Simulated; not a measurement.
# TiB, PBE: a self-consistent calculation at fixed positions

Program: an electronic-structure code (development build), plane waves with its own PAW datasets. The cell is a known structure type with other elements put in, at an estimated volume. It was generated, and needn't be a real material.

## Input

Lengths are in Å, energies in eV and positions fractional. Keys for the starting density, mixing and convergence are left out.

```yaml
crystal:
  lattice:
    - [2.734168, 0.0, 0.0]
    - [0.0, 2.734168, 0.0]
    - [0.0, 0.0, 2.734168]
  atoms:
    - { symbol: Ti, position: [0.5, 0.5, 0.5] }
    - { symbol: B, position: [0.0, 0.0, 0.0] }
kpoints:
  mp_grid: { grid: [7, 7, 7], shift: [0.5, 0.5, 0.5] }
magnetization:
  spin_polarized: false
scf:
  occupations: { method: fermi_dirac }
  lower_state_search: "off"
hamiltonian:
  pseudopotentials: { kind: paw }
  xc: pbe
basis:
  ecutwfc: 420
```

## Result

- Free energy: -2655.5987 eV per cell, -1327.7994 eV per atom (its zero depends on the PAW datasets)
- Energy extrapolated to zero smearing: -2655.5618 eV per cell
- Valence electrons: 15
- k-points at the start of the run: 20
- Spin: not polarised

Electrons near each atom are the smooth valence density's integral over a sphere (radii in Å: Ti 1.40, B 1.15). The spheres may overlap, only waves up to 11 Å⁻¹ are summed, and the values aren't ionic charges.

| Atom | Electrons |
|---|---|
| Ti 1 | 11.51 |
| B 2 | 2.82 |

Long-wave Fourier components of the smooth valence density, as its integral over the cell times exp(-iG·r), in electrons:

| h k l | d, Å | Re | Im |
|---|---|---|---|
| 0 0 1 | 2.734 | -5.62 | 0.00 |
| 0 1 0 | 2.734 | -5.62 | 0.00 |
| 1 0 0 | 2.734 | -5.62 | 0.00 |
| 0 1 1 | 1.933 | 4.99 | 0.00 |
| 0 1 -1 | 1.933 | 4.99 | 0.00 |
| 1 0 1 | 1.933 | 4.99 | 0.00 |
| 1 0 -1 | 1.933 | 4.99 | 0.00 |
| 1 1 0 | 1.933 | 4.99 | 0.00 |
| 1 -1 0 | 1.933 | 4.99 | 0.00 |
| 1 1 1 | 1.579 | -3.27 | 0.00 |
| 1 1 -1 | 1.579 | -3.27 | 0.00 |
| 1 -1 1 | 1.579 | -3.27 | 0.00 |
| 1 -1 -1 | 1.579 | -3.27 | 0.00 |
| 0 0 2 | 1.367 | 2.47 | 0.00 |

This state isn't known to be the ground state.
